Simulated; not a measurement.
# Nd4Sb4Au4, r2SCAN: a self-consistent calculation at fixed positions

Program: an electronic-structure code (development build), plane waves with its own PAW datasets. The cell is strained, with displaced atoms. It was generated, and needn't be a real material.

## Input

Lengths are in Å, energies in eV and positions fractional. Keys for the starting density, mixing and convergence are left out.

```yaml
crystal:
  lattice:
    - [2.300299, 3.876902, -0.004367]
    - [-4.574482, -0.015083, 0.065625]
    - [-0.236097, 0.118168, 16.116853]
  atoms:
    - { symbol: Nd, position: [0.980068, 0.987718, 0.987826] }
    - { symbol: Nd, position: [0.982221, 0.010753, 0.49574] }
    - { symbol: Sb, position: [0.663975, 0.313355, 0.105554] }
    - { symbol: Sb, position: [0.335965, 0.662341, 0.608085] }
    - { symbol: Sb, position: [0.677543, 0.297644, 0.38587] }
    - { symbol: Sb, position: [0.324172, 0.62929, 0.885918] }
    - { symbol: Au, position: [0.634315, 0.318364, 0.655857] }
    - { symbol: Au, position: [0.322832, 0.645969, 0.163196] }
    - { symbol: Au, position: [0.64709, 0.314376, 0.839128] }
    - { symbol: Au, position: [0.321137, 0.673501, 0.339613] }
    - { symbol: Nd, position: [0.973678, 0.023152, 0.256965] }
    - { symbol: Nd, position: [0.022466, 0.969561, 0.743222] }
kpoints:
  mp_grid: { grid: [5, 5, 2], shift: [0.5, 0.5, 0.0] }
magnetization:
  spin_polarized: false
scf:
  occupations: { method: fermi_dirac }
  lower_state_search: standard
hamiltonian:
  pseudopotentials: { kind: paw }
  xc: r2scan
basis:
  ecutwfc: 500
```

## Result

- Free energy: -108030.6517 eV per cell, -9002.5543 eV per atom (its zero depends on the PAW datasets)
- Energy extrapolated to zero smearing: -108029.9163 eV per cell
- Valence electrons: 192
- k-points at the start of the run: 26
- Spin: not polarised

Electrons near each atom are the smooth valence density's integral over a sphere (radii in Å: Nd 1.40, Sb 1.40, Au 1.40). The spheres may overlap, only waves up to 11 Å⁻¹ are summed, and the values aren't ionic charges.

| Atom | Electrons |
|---|---|
| Nd 1 | 11.55 |
| Nd 2 | 11.57 |
| Sb 3 | 13.26 |
| Sb 4 | 13.35 |
| Sb 5 | 13.43 |
| Sb 6 | 13.37 |
| Au 7 | 18.11 |
| Au 8 | 18.03 |
| Au 9 | 18.08 |
| Au 10 | 18.16 |
| Nd 11 | 11.63 |
| Nd 12 | 11.62 |

Long-wave Fourier components of the smooth valence density, as its integral over the cell times exp(-iG·r), in electrons:

| h k l | d, Å | Re | Im |
|---|---|---|---|
| 0 0 1 | 16.110 | -1.83 | 0.41 |
| 0 0 2 | 8.055 | -20.3 | 2.83 |
| 0 0 3 | 5.370 | 2.73 | 3.37 |
| 0 0 4 | 4.028 | -42.3 | -0.71 |
| 1 -1 0 | 3.949 | -17.0 | 4.25 |
| 0 1 0 | 3.925 | -13.0 | -4.92 |
| 1 0 0 | 3.869 | -17.0 | -1.29 |
| 1 -1 -1 | 3.851 | -22.1 | -6.71 |
| 0 1 1 | 3.842 | 11.7 | -0.77 |
| 1 -1 1 | 3.820 | 26.2 | 4.74 |
| 0 1 -1 | 3.785 | -18.6 | -0.59 |
| 1 0 1 | 3.775 | -13.3 | -3.81 |
| 1 0 -1 | 3.749 | 12.9 | 4.43 |
| 0 1 2 | 3.574 | 7.90 | 1.76 |

This state isn't known to be the ground state.
